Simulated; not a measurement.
# S8Co4Cd2Ge2, r2SCAN: a self-consistent calculation at fixed positions

Program: an electronic-structure code (development build), plane waves with its own PAW datasets. The cell is a known structure type with other elements put in, then strained and with its atoms displaced. It was generated, and needn't be a real material.

## Input

Lengths are in Å, energies in eV and positions fractional. Keys for the starting density, mixing and convergence are left out.

```yaml
crystal:
  lattice:
    - [7.968108, 0.006483, 0.046591]
    - [0.005525, 6.596079, 0.031568]
    - [0.038153, 0.030335, 6.450278]
  atoms:
    - { symbol: S, position: [0.217492, 0.361126, 0.39779] }
    - { symbol: S, position: [0.273999, 0.665532, 0.840901] }
    - { symbol: S, position: [0.769128, 0.333865, 0.330104] }
    - { symbol: S, position: [0.719402, 0.643445, 0.865508] }
    - { symbol: S, position: [0.97085, 0.202327, 0.82759] }
    - { symbol: S, position: [0.516756, 0.812479, 0.334273] }
    - { symbol: Co, position: [0.219541, 0.337228, 0.998537] }
    - { symbol: Co, position: [0.240058, 0.668866, 0.490673] }
    - { symbol: Co, position: [0.728696, 0.317915, 0.003309] }
    - { symbol: Co, position: [0.729872, 0.700314, 0.506923] }
    - { symbol: S, position: [0.023398, 0.879875, 0.359742] }
    - { symbol: S, position: [0.511487, 0.162583, 0.899838] }
    - { symbol: Cd, position: [0.992742, 0.849408, 0.005748] }
    - { symbol: Cd, position: [0.503651, 0.163777, 0.478888] }
    - { symbol: Ge, position: [0.9807, 0.18403, 0.476035] }
    - { symbol: Ge, position: [0.509053, 0.815518, 0.967669] }
kpoints:
  mp_grid: { grid: [3, 3, 3], shift: [0.5, 0.5, 0.0] }
magnetization:
  spin_polarized: false
scf:
  occupations: { method: fermi_dirac, width: 0.1163 }
  lower_state_search: "off"
hamiltonian:
  pseudopotentials: { kind: paw }
  xc: r2scan
basis:
  ecutwfc: 500
```

## Result

- Free energy: -52914.3232 eV per cell, -3307.1452 eV per atom (its zero depends on the PAW datasets)
- Energy extrapolated to zero smearing: -52913.8548 eV per cell
- Valence electrons: 184
- k-points at the start of the run: 14
- Spin: not polarised

Electrons near each atom are the smooth valence density's integral over a sphere (radii in Å: S 1.32, Co 1.39, Cd 1.40, Ge 1.40). The spheres may overlap, only waves up to 11 Å⁻¹ are summed, and the values aren't ionic charges.

| Atom | Electrons |
|---|---|
| S 1 | 5.47 |
| S 2 | 5.39 |
| S 3 | 5.54 |
| S 4 | 5.52 |
| S 5 | 5.40 |
| S 6 | 5.45 |
| Co 7 | 16.14 |
| Co 8 | 16.62 |
| Co 9 | 16.95 |
| Co 10 | 16.38 |
| S 11 | 5.52 |
| S 12 | 5.42 |
| Cd 13 | 18.72 |
| Cd 14 | 18.65 |
| Ge 15 | 13.41 |
| Ge 16 | 13.26 |

Long-wave Fourier components of the smooth valence density, as its integral over the cell times exp(-iG·r), in electrons:

| h k l | d, Å | Re | Im |
|---|---|---|---|
| 1 0 0 | 7.968 | -0.45 | 4.81 |
| 0 1 0 | 6.596 | 0.94 | -0.80 |
| 0 0 1 | 6.450 | 0.34 | -3.05 |
| 1 1 0 | 5.085 | 3.38 | 7.20 |
| 1 -1 0 | 5.077 | -1.09 | 4.84 |
| 1 0 1 | 5.042 | 8.16 | -0.52 |
| 1 0 -1 | 4.985 | 8.53 | 5.68 |
| 0 1 1 | 4.633 | -5.48 | -7.48 |
| 0 1 -1 | 4.590 | 3.46 | -2.25 |
| 1 1 1 | 4.022 | 10.2 | -4.06 |
| 1 -1 1 | 3.990 | 2.98 | -2.03 |
| 1 -1 -1 | 3.989 | 9.71 | -4.31 |
| 2 0 0 | 3.984 | -1.61 | -14.3 |
| 1 1 -1 | 3.965 | 3.75 | 1.12 |

This state isn't known to be the ground state.
